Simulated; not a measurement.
# LuSn3, PBE: a self-consistent calculation at fixed positions

Program: an electronic-structure code (development build), plane waves with its own PAW datasets. The cell is a known structure type with other elements put in, at an estimated volume. It was generated, and needn't be a real material.

## Input

Lengths are in Å, energies in eV and positions fractional. Keys for the starting density, mixing and convergence are left out.

```yaml
crystal:
  lattice:
    - [4.935313, 0.0, 0.0]
    - [0.0, 4.935313, 0.0]
    - [0.0, 0.0, 4.935313]
  atoms:
    - { symbol: Lu, position: [0.0, 0.0, 0.0] }
    - { symbol: Sn, position: [0.0, 0.5, 0.5] }
    - { symbol: Sn, position: [0.5, 0.0, 0.5] }
    - { symbol: Sn, position: [0.5, 0.5, 0.0] }
kpoints:
  mp_grid: { grid: [4, 4, 4], shift: [0.0, 0.0, 0.0] }
magnetization:
  spin_polarized: false
scf:
  occupations: { method: fermi_dirac }
  lower_state_search: "off"
hamiltonian:
  pseudopotentials: { kind: paw }
  xc: pbe
basis:
  ecutwfc: 420
```

## Result

- Free energy: -32805.9602 eV per cell, -8201.4901 eV per atom (its zero depends on the PAW datasets)
- Energy extrapolated to zero smearing: -32805.9276 eV per cell
- Valence electrons: 67
- k-points at the start of the run: 10
- Spin: not polarised

Electrons near each atom are the smooth valence density's integral over a sphere (radii in Å: Lu 1.40, Sn 1.40). The spheres may overlap, only waves up to 11 Å⁻¹ are summed, and the values aren't ionic charges.

| Atom | Electrons |
|---|---|
| Lu 1 | 22.65 |
| Sn 2 | 12.10 |
| Sn 3 | 12.10 |
| Sn 4 | 12.10 |

Long-wave Fourier components of the smooth valence density, as its integral over the cell times exp(-iG·r), in electrons:

| h k l | d, Å | Re | Im |
|---|---|---|---|
| 0 0 1 | 4.935 | 10.0 | 0.00 |
| 0 1 0 | 4.935 | 10.0 | 0.00 |
| 1 0 0 | 4.935 | 10.0 | 0.00 |
| 0 1 1 | 3.490 | 9.27 | 0.00 |
| 0 1 -1 | 3.490 | 9.27 | 0.00 |
| 1 0 1 | 3.490 | 9.27 | 0.00 |
| 1 0 -1 | 3.490 | 9.27 | 0.00 |
| 1 1 0 | 3.490 | 9.27 | 0.00 |
| 1 -1 0 | 3.490 | 9.27 | 0.00 |
| 1 1 1 | 2.849 | 39.8 | 0.00 |
| 1 1 -1 | 2.849 | 39.8 | 0.00 |
| 1 -1 1 | 2.849 | 39.8 | 0.00 |
| 1 -1 -1 | 2.849 | 39.8 | 0.00 |
| 0 0 2 | 2.468 | 35.2 | 0.00 |

This state isn't known to be the ground state.
